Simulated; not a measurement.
# Cu3Au, PBE: a self-consistent calculation at fixed positions

Program: an electronic-structure code (development build), plane waves with its own PAW datasets. The cell is a known structure type with other elements put in, then strained and with its atoms displaced. It was generated, and needn't be a real material.

## Input

Lengths are in Å, energies in eV and positions fractional. Keys for the starting density, mixing and convergence are left out.

```yaml
crystal:
  lattice:
    - [3.814697, -0.030484, 0.05897]
    - [-0.030484, 3.798951, 0.023782]
    - [0.058363, 0.023538, 3.73157]
  atoms:
    - { symbol: Cu, position: [0.000324, 0.474482, 0.499994] }
    - { symbol: Cu, position: [0.49766, 0.993299, 0.477353] }
    - { symbol: Cu, position: [0.486549, 0.491644, 0.000818] }
    - { symbol: Au, position: [0.006444, 0.996612, 0.978847] }
kpoints:
  mp_grid: { grid: [5, 5, 5], shift: [0.0, 0.0, 0.5] }
magnetization:
  spin_polarized: false
scf:
  occupations: { method: fermi_dirac }
  lower_state_search: "off"
hamiltonian:
  pseudopotentials: { kind: paw }
  xc: pbe
basis:
  ecutwfc: 420
```

## Result

- Free energy: -33024.9496 eV per cell, -8256.2374 eV per atom (its zero depends on the PAW datasets)
- Energy extrapolated to zero smearing: -33024.9293 eV per cell
- Valence electrons: 76
- k-points at the start of the run: 63
- Spin: not polarised

Electrons near each atom are the smooth valence density's integral over a sphere (radii in Å: Cu 1.40, Au 1.40). The spheres may overlap, only waves up to 11 Å⁻¹ are summed, and the values aren't ionic charges.

| Atom | Electrons |
|---|---|
| Cu 1 | 18.71 |
| Cu 2 | 18.70 |
| Cu 3 | 18.68 |
| Au 4 | 18.07 |

Long-wave Fourier components of the smooth valence density, as its integral over the cell times exp(-iG·r), in electrons:

| h k l | d, Å | Re | Im |
|---|---|---|---|
| 1 0 0 | 3.813 | -1.99 | -2.19 |
| 0 1 0 | 3.798 | -1.84 | -2.42 |
| 0 0 1 | 3.730 | -2.07 | -0.51 |
| 1 -1 0 | 2.713 | -3.10 | 2.42 |
| 1 0 1 | 2.709 | -3.44 | 2.08 |
| 0 1 1 | 2.679 | -3.36 | 0.63 |
| 1 1 0 | 2.669 | -3.26 | -1.27 |
| 0 1 -1 | 2.644 | -3.51 | 1.61 |
| 1 0 -1 | 2.626 | -3.60 | -4.70 |
| 1 -1 1 | 2.208 | 44.6 | 0.34 |
| 1 1 1 | 2.203 | 44.2 | 6.87 |
| 1 -1 -1 | 2.181 | 43.9 | -5.11 |
| 1 1 -1 | 2.140 | 43.3 | 1.37 |
| 2 0 0 | 1.907 | 39.1 | 1.60 |

This state isn't known to be the ground state.
